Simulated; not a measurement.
# K2CdSe2O6, r2SCAN: a self-consistent calculation at fixed positions

Program: an electronic-structure code (development build), plane waves with its own PAW datasets. The cell is strained, with displaced atoms. It was generated, and needn't be a real material.

## Input

Lengths are in Å, energies in eV and positions fractional. Keys for the starting density, mixing and convergence are left out.

```yaml
crystal:
  lattice:
    - [5.869136, -0.003738, 0.000172]
    - [-2.937805, 5.086702, -0.004313]
    - [0.002349, -3.395296, 6.505721]
  atoms:
    - { symbol: K, position: [0.806408, 0.622202, 0.410932] }
    - { symbol: K, position: [0.191991, 0.406569, 0.591227] }
    - { symbol: Cd, position: [0.991322, 0.998246, 0.004521] }
    - { symbol: Se, position: [0.6307, 0.241567, 0.864632] }
    - { symbol: Se, position: [0.368489, 0.750226, 0.124672] }
    - { symbol: O, position: [0.757866, 0.010955, 0.752615] }
    - { symbol: O, position: [0.738471, 0.486662, 0.771913] }
    - { symbol: O, position: [0.270184, 0.999082, 0.757973] }
    - { symbol: O, position: [0.252839, 0.97505, 0.232324] }
    - { symbol: O, position: [0.720518, 0.974377, 0.240502] }
    - { symbol: O, position: [0.247358, 0.506061, 0.24496] }
kpoints:
  mp_grid: { grid: [4, 4, 3], shift: [0.5, 0.5, 0.5] }
magnetization:
  spin_polarized: false
scf:
  occupations: { method: fermi_dirac }
  lower_state_search: "off"
hamiltonian:
  pseudopotentials: { kind: paw }
  xc: r2scan
basis:
  ecutwfc: 500
```

## Result

- Free energy: -25720.1898 eV per cell, -2338.1991 eV per atom (its zero depends on the PAW datasets)
- Energy extrapolated to zero smearing: -25720.1898 eV per cell
- Valence electrons: 106
- k-points at the start of the run: 24
- Spin: not polarised

Electrons near each atom are the smooth valence density's integral over a sphere (radii in Å: K 1.40, Cd 1.40, Se 1.40, O 0.95). The spheres may overlap, only waves up to 11 Å⁻¹ are summed, and the values aren't ionic charges.

| Atom | Electrons |
|---|---|
| K 1 | 7.80 |
| K 2 | 7.80 |
| Cd 3 | 18.54 |
| Se 4 | 16.41 |
| Se 5 | 16.30 |
| O 6 | 5.67 |
| O 7 | 5.77 |
| O 8 | 5.65 |
| O 9 | 5.74 |
| O 10 | 5.69 |
| O 11 | 5.63 |

Long-wave Fourier components of the smooth valence density, as its integral over the cell times exp(-iG·r), in electrons:

| h k l | d, Å | Re | Im |
|---|---|---|---|
| 0 0 1 | 6.503 | 27.0 | 0.21 |
| 0 1 -1 | 4.922 | -0.01 | 0.19 |
| 1 -1 0 | 4.921 | -1.16 | 1.76 |
| 1 0 0 | 4.916 | 1.77 | 0.81 |
| 1 -1 1 | 4.511 | 15.8 | -1.21 |
| 1 0 -1 | 4.507 | 18.0 | 1.09 |
| 0 1 0 | 4.506 | 17.3 | 2.25 |
| 0 1 -2 | 3.523 | -15.7 | 2.75 |
| 1 -1 -1 | 3.519 | -15.4 | 1.28 |
| 1 0 1 | 3.517 | -15.9 | -0.17 |
| 0 0 2 | 3.251 | -10.4 | -0.94 |
| 1 -1 2 | 3.097 | 42.2 | 1.05 |
| 1 0 -2 | 3.096 | 43.7 | 0.83 |
| 0 1 1 | 3.093 | 42.4 | -0.05 |

This state isn't known to be the ground state.
